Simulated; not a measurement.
# O10RbNb3Sr2, a composed functional: a self-consistent calculation at fixed positions

Program: an electronic-structure code (development build), plane waves with its own PAW datasets. The cell is strained, with displaced atoms. It was generated, and needn't be a real material.

## Input

Lengths are in Å, energies in eV and positions fractional. Keys for the starting density, mixing and convergence are left out.

```yaml
crystal:
  lattice:
    - [3.87955308, 0.00421838, 0.00572455]
    - [0.00421838, 3.87976232, 0.00213756]
    - [0.02244752, 0.00838195, 15.22839863]
  atoms:
    - { symbol: O, position: [0.00968631, 0.49500082, 0.25838514] }
    - { symbol: O, position: [0.50380705, 0.98968321, 0.26408489] }
    - { symbol: O, position: [0.99085184, 0.50086928, 0.7345835] }
    - { symbol: O, position: [0.49226, 0.00537962, 0.7375583] }
    - { symbol: O, position: [0.00070945, 0.00114403, 0.39714035] }
    - { symbol: O, position: [0.98894567, 0.00709656, 0.6017271] }
    - { symbol: Rb, position: [0.51170124, 0.51181491, 0.50341211] }
    - { symbol: O, position: [0.00500118, 0.49402217, 0.00083036] }
    - { symbol: O, position: [0.50147551, 0.00177845, 0.99835648] }
    - { symbol: Nb, position: [0.00393782, 0.00109165, 0.0003236] }
    - { symbol: Nb, position: [0.01061386, 0.00437698, 0.28632374] }
    - { symbol: Nb, position: [0.01805591, 0.00372452, 0.71039062] }
    - { symbol: Sr, position: [0.49440955, 0.5050494, 0.14408405] }
    - { symbol: Sr, position: [0.49076797, 0.48641204, 0.85817972] }
    - { symbol: O, position: [0.02314312, 0.98790071, 0.12769742] }
    - { symbol: O, position: [0.01450104, 0.00193139, 0.87175547] }
kpoints:
  mp_grid: { grid: [5, 5, 2], shift: [0.0, 0.0, 0.0] }
magnetization:
  spin_polarized: false
scf:
  occupations: { method: cold, width: 0.0261 }
  lower_state_search: "off"
hamiltonian:
  pseudopotentials: { kind: paw }
  xc:
    exchange: { pbe: { weight: 1.0, kappa: 0.965, mu: 0.1781 } }
    correlation: lda
basis:
  ecutwfc: 420
```

## Result

- Free energy: -29875.7090 eV per cell, -1867.2318 eV per atom (its zero depends on the PAW datasets)
- Energy extrapolated to zero smearing: -29875.7090 eV per cell
- Valence electrons: 128
- k-points at the start of the run: 26
- Spin: not polarised

Electrons near each atom are the smooth valence density's integral over a sphere (radii in Å: O 0.95, Rb 1.40, Nb 1.40, Sr 1.40). The spheres may overlap, only waves up to 11 Å⁻¹ are summed, and the values aren't ionic charges.

| Atom | Electrons |
|---|---|
| O 1 | 5.83 |
| O 2 | 5.84 |
| O 3 | 5.83 |
| O 4 | 5.84 |
| O 5 | 5.84 |
| O 6 | 5.89 |
| Rb 7 | 7.45 |
| O 8 | 5.87 |
| O 9 | 5.87 |
| Nb 10 | 12.45 |
| Nb 11 | 12.61 |
| Nb 12 | 12.75 |
| Sr 13 | 8.07 |
| Sr 14 | 8.05 |
| O 15 | 5.77 |
| O 16 | 5.76 |

Long-wave Fourier components of the smooth valence density, as its integral over the cell times exp(-iG·r), in electrons:

| h k l | d, Å | Re | Im |
|---|---|---|---|
| 0 0 1 | 15.228 | 18.7 | 0.02 |
| 0 0 2 | 7.614 | -13.5 | -1.04 |
| 0 0 3 | 5.076 | 15.0 | 1.22 |
| 0 1 0 | 3.880 | 28.3 | -0.58 |
| 1 0 0 | 3.880 | 28.2 | -3.04 |
| 0 0 4 | 3.807 | 23.2 | 0.77 |
| 1 0 1 | 3.762 | 1.11 | -2.06 |
| 0 1 1 | 3.761 | 2.40 | -0.37 |
| 0 1 -1 | 3.759 | -0.09 | -0.38 |
| 1 0 -1 | 3.757 | 1.49 | -1.59 |
| 1 0 2 | 3.461 | -5.80 | 0.94 |
| 0 1 2 | 3.458 | -5.02 | 0.99 |
| 0 1 -2 | 3.455 | -6.70 | -0.25 |
| 1 0 -2 | 3.453 | -5.91 | 2.43 |

This state isn't known to be the ground state.
